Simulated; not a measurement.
# Lu4Al4La6, r2SCAN: a self-consistent calculation at fixed positions

Program: an electronic-structure code (development build), plane waves with its own PAW datasets. The cell is a known structure type with other elements put in, at an estimated volume. It was generated, and needn't be a real material.

## Input

Lengths are in Å, energies in eV and positions fractional. Keys for the starting density, mixing and convergence are left out.

```yaml
crystal:
  lattice:
    - [0.0, 4.05505, 0.0]
    - [9.263575, -2.027525, 0.0]
    - [-3.206524, 2.027525, -9.888093]
  atoms:
    - { symbol: Lu, position: [0.57516, 0.98286, 0.83254] }
    - { symbol: Lu, position: [0.42484, 0.01714, 0.16746] }
    - { symbol: Al, position: [0.07274, 0.61374, 0.46826] }
    - { symbol: Al, position: [0.92726, 0.38626, 0.53174] }
    - { symbol: La, position: [0.46514, 0.62346, 0.69318] }
    - { symbol: La, position: [0.53486, 0.37654, 0.30682] }
    - { symbol: La, position: [0.1689, 0.94798, 0.61018] }
    - { symbol: La, position: [0.8311, 0.05202, 0.38982] }
    - { symbol: La, position: [0.24622, 0.68896, 0.19652] }
    - { symbol: La, position: [0.75378, 0.31104, 0.80348] }
    - { symbol: Lu, position: [0.85877, 0.65994, 0.9424] }
    - { symbol: Lu, position: [0.14123, 0.34006, 0.0576] }
    - { symbol: Al, position: [0.65929, 0.73369, 0.41511] }
    - { symbol: Al, position: [0.34071, 0.26631, 0.58489] }
kpoints:
  mp_grid: { grid: [5, 2, 2], shift: [0.0, 0.0, 0.5] }
magnetization:
  spin_polarized: false
scf:
  occupations: { method: fermi_dirac }
  lower_state_search: "off"
hamiltonian:
  pseudopotentials: { kind: paw }
  xc: r2scan
basis:
  ecutwfc: 500
```

## Result

- Free energy: -98720.8313 eV per cell, -7051.4880 eV per atom (its zero depends on the PAW datasets)
- Energy extrapolated to zero smearing: -98720.5955 eV per cell
- Valence electrons: 178
- k-points at the start of the run: 10
- Spin: not polarised

Electrons near each atom are the smooth valence density's integral over a sphere (radii in Å: Lu 1.40, Al 1.40, La 1.40). The spheres may overlap, only waves up to 11 Å⁻¹ are summed, and the values aren't ionic charges.

| Atom | Electrons |
|---|---|
| Lu 1 | 22.92 |
| Lu 2 | 22.92 |
| Al 3 | 2.52 |
| Al 4 | 2.52 |
| La 5 | 8.39 |
| La 6 | 8.39 |
| La 7 | 8.45 |
| La 8 | 8.45 |
| La 9 | 8.41 |
| La 10 | 8.41 |
| Lu 11 | 22.84 |
| Lu 12 | 22.84 |
| Al 13 | 2.42 |
| Al 14 | 2.42 |

Long-wave Fourier components of the smooth valence density, as its integral over the cell times exp(-iG·r), in electrons:

| h k l | d, Å | Re | Im |
|---|---|---|---|
| 0 0 1 | 9.888 | 43.1 | 0.00 |
| 0 1 0 | 8.812 | 14.6 | 0.00 |
| 0 1 -1 | 7.899 | 7.32 | 0.00 |
| 0 1 1 | 5.756 | -21.3 | 0.00 |
| 0 1 -2 | 5.023 | -14.6 | 0.00 |
| 0 0 2 | 4.944 | -4.72 | 0.00 |
| 0 2 -1 | 4.584 | -8.98 | 0.00 |
| 0 2 0 | 4.406 | 21.4 | 0.00 |
| 0 2 -2 | 3.950 | -36.6 | 0.00 |
| 1 0 0 | 3.928 | -14.7 | 0.00 |
| 1 -1 1 | 3.928 | -14.7 | 0.00 |
| 0 1 2 | 3.836 | -37.9 | 0.00 |
| 1 0 1 | 3.825 | -22.7 | 0.00 |
| 1 -1 0 | 3.825 | -22.7 | 0.00 |

This state isn't known to be the ground state.
